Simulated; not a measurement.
# Mn2Cr4O8, PBE +U: a self-consistent calculation at fixed positions

Program: an electronic-structure code (development build), plane waves with its own PAW datasets. The cell is a known structure type with other elements put in, at an estimated volume. It was generated, and needn't be a real material.

## Input

Lengths are in Å, energies in eV and positions fractional. Keys for the starting density, mixing and convergence are left out.

```yaml
crystal:
  lattice:
    - [0.0, 4.22145872, 4.22145872]
    - [4.22145872, 0.0, 4.22145872]
    - [4.22145872, 4.22145872, 0.0]
  atoms:
    - { symbol: Mn, position: [0.125, 0.125, 0.125] }
    - { symbol: Mn, position: [0.875, 0.875, 0.875] }
    - { symbol: Cr, position: [0.5, 0.5, 0.5] }
    - { symbol: Cr, position: [0.0, 0.5, 0.5] }
    - { symbol: Cr, position: [0.5, 0.5, 0.0] }
    - { symbol: Cr, position: [0.5, 0.0, 0.5] }
    - { symbol: O, position: [0.26265, 0.26265, 0.26265] }
    - { symbol: O, position: [0.28795, 0.73735, 0.73735] }
    - { symbol: O, position: [0.26265, 0.26265, 0.71205] }
    - { symbol: O, position: [0.73735, 0.28795, 0.73735] }
    - { symbol: O, position: [0.71205, 0.26265, 0.26265] }
    - { symbol: O, position: [0.73735, 0.73735, 0.73735] }
    - { symbol: O, position: [0.26265, 0.71205, 0.26265] }
    - { symbol: O, position: [0.73735, 0.73735, 0.28795] }
kpoints:
  mp_grid: { grid: [4, 4, 4], shift: [0.0, 0.0, 0.0] }
magnetization:
  spin_polarized: true
scf:
  occupations: { method: fermi_dirac }
hamiltonian:
  pseudopotentials: { kind: paw }
  xc: pbe
  hubbard:
    projectors: all-electron-ortho-atomic
    sites:
      - { species: Cr, l: d, u_eff: 5.27 }
      - { species: Mn, l: d, u_eff: 1.43 }
basis:
  ecutwfc: 420
```

## Result

- Free energy: -25842.0474 eV per cell, -1845.8605 eV per atom (its zero depends on the PAW datasets)
- Energy extrapolated to zero smearing: -25842.0474 eV per cell
- Valence electrons: 134
- k-points at the start of the run: 36 (the crystal's symmetry wasn't imposed)
- Spin: collinear
- Total spin moment of the cell: about 12.0 μB

Electrons near each atom are the smooth valence density's integral over a sphere (radii in Å: Mn 1.40, Cr 1.40, O 0.95). The spheres may overlap, only waves up to 11 Å⁻¹ are summed, and the values aren't ionic charges. The spin moments are the program's own, from other spheres that don't overlap.

| Atom | Electrons | Spin moment, μB |
|---|---|---|
| Mn 1 | 14.47 | 3.90 |
| Mn 2 | 14.49 | -3.88 |
| Cr 3 | 13.93 | 2.54 |
| Cr 4 | 13.93 | 2.54 |
| Cr 5 | 13.93 | 2.54 |
| Cr 6 | 13.93 | 2.54 |
| O 7 | 5.78 | -0.03 |
| O 8 | 5.78 | -0.08 |
| O 9 | 5.78 | -0.03 |
| O 10 | 5.78 | -0.08 |
| O 11 | 5.78 | -0.03 |
| O 12 | 5.78 | -0.08 |
| O 13 | 5.78 | -0.03 |
| O 14 | 5.78 | -0.08 |

Long-wave Fourier components of the smooth valence density, as its integral over the cell times exp(-iG·r), in electrons:

| h k l | d, Å | Re | Im |
|---|---|---|---|
| 0 0 1 | 4.875 | -10.5 | 0.02 |
| 0 1 0 | 4.875 | -10.5 | 0.02 |
| 1 0 0 | 4.875 | -10.5 | 0.02 |
| 1 1 1 | 4.875 | 10.5 | 0.02 |
| 0 1 -1 | 2.985 | 21.5 | 0.00 |
| 1 0 -1 | 2.985 | 21.5 | 0.00 |
| 1 1 2 | 2.985 | -21.5 | 0.00 |
| 1 -1 0 | 2.985 | 21.5 | 0.00 |
| 1 2 1 | 2.985 | -21.5 | 0.00 |
| 2 1 1 | 2.985 | -21.5 | 0.00 |
| 0 1 2 | 2.546 | -28.4 | 0.01 |
| 0 2 1 | 2.546 | -28.4 | 0.01 |
| 1 0 2 | 2.546 | -28.4 | 0.01 |
| 1 1 -1 | 2.546 | 28.4 | 0.01 |

This state isn't known to be the ground state.
